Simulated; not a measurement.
# F4P2N2, r2SCAN: a self-consistent calculation at fixed positions

Program: an electronic-structure code (development build), plane waves with its own PAW datasets. The cell is strained, with displaced atoms. It was generated, and needn't be a real material.

## Input

Lengths are in Å, energies in eV and positions fractional. Keys for the starting density, mixing and convergence are left out.

```yaml
crystal:
  lattice:
    - [4.293785, 2.645038, 0.027959]
    - [4.297765, -2.651466, 0.002994]
    - [-0.017311, -0.022552, -4.722603]
  atoms:
    - { symbol: F, position: [0.436898, 0.825035, 0.93413] }
    - { symbol: F, position: [0.575299, 0.163638, 0.431463] }
    - { symbol: F, position: [0.176988, 0.580116, 0.931856] }
    - { symbol: F, position: [0.822505, 0.421917, 0.423223] }
    - { symbol: P, position: [0.119218, 0.862841, 0.001106] }
    - { symbol: P, position: [0.862945, 0.134409, 0.491154] }
    - { symbol: "N", position: [0.929756, 0.077339, 0.798694] }
    - { symbol: "N", position: [0.095462, 0.919872, 0.292719] }
kpoints:
  mp_grid: { grid: [4, 4, 4], shift: [0.5, 0.0, 0.5] }
magnetization:
  spin_polarized: false
scf:
  occupations: { method: methfessel_paxton, width: 0.0497 }
  lower_state_search: "off"
hamiltonian:
  pseudopotentials: { kind: paw }
  xc: r2scan
basis:
  ecutwfc: 500
```

## Result

- Free energy: -5527.4681 eV per cell, -690.9335 eV per atom (its zero depends on the PAW datasets)
- Energy extrapolated to zero smearing: -5527.4681 eV per cell
- Valence electrons: 48
- k-points at the start of the run: 32
- Spin: not polarised

Electrons near each atom are the smooth valence density's integral over a sphere (radii in Å: F 0.96, P 1.39, N 1.02). The spheres may overlap, only waves up to 11 Å⁻¹ are summed, and the values aren't ionic charges.

| Atom | Electrons |
|---|---|
| F 1 | 6.90 |
| F 2 | 6.99 |
| F 3 | 7.05 |
| F 4 | 7.00 |
| P 5 | 11.96 |
| P 6 | 11.83 |
| N 7 | 5.82 |
| N 8 | 5.82 |

Long-wave Fourier components of the smooth valence density, as its integral over the cell times exp(-iG·r), in electrons:

| h k l | d, Å | Re | Im |
|---|---|---|---|
| 0 0 1 | 4.722 | 0.46 | -0.59 |
| 0 1 0 | 4.512 | 6.63 | 0.46 |
| 1 0 0 | 4.505 | 5.65 | 0.01 |
| 1 1 0 | 4.296 | 13.6 | -0.39 |
| 1 0 -1 | 3.279 | -2.60 | -15.0 |
| 0 1 1 | 3.269 | -3.20 | 15.5 |
| 0 1 -1 | 3.255 | 2.73 | 15.4 |
| 1 0 1 | 3.241 | 2.98 | -14.8 |
| 1 1 -1 | 3.189 | 0.67 | 0.14 |
| 1 1 1 | 3.166 | -0.34 | -0.12 |
| 1 -1 0 | 2.648 | -13.2 | 0.24 |
| 1 2 0 | 2.521 | 10.0 | 0.11 |
| 2 1 0 | 2.518 | 12.3 | -0.44 |
| 0 0 2 | 2.361 | 8.55 | 17.6 |

This state isn't known to be the ground state.
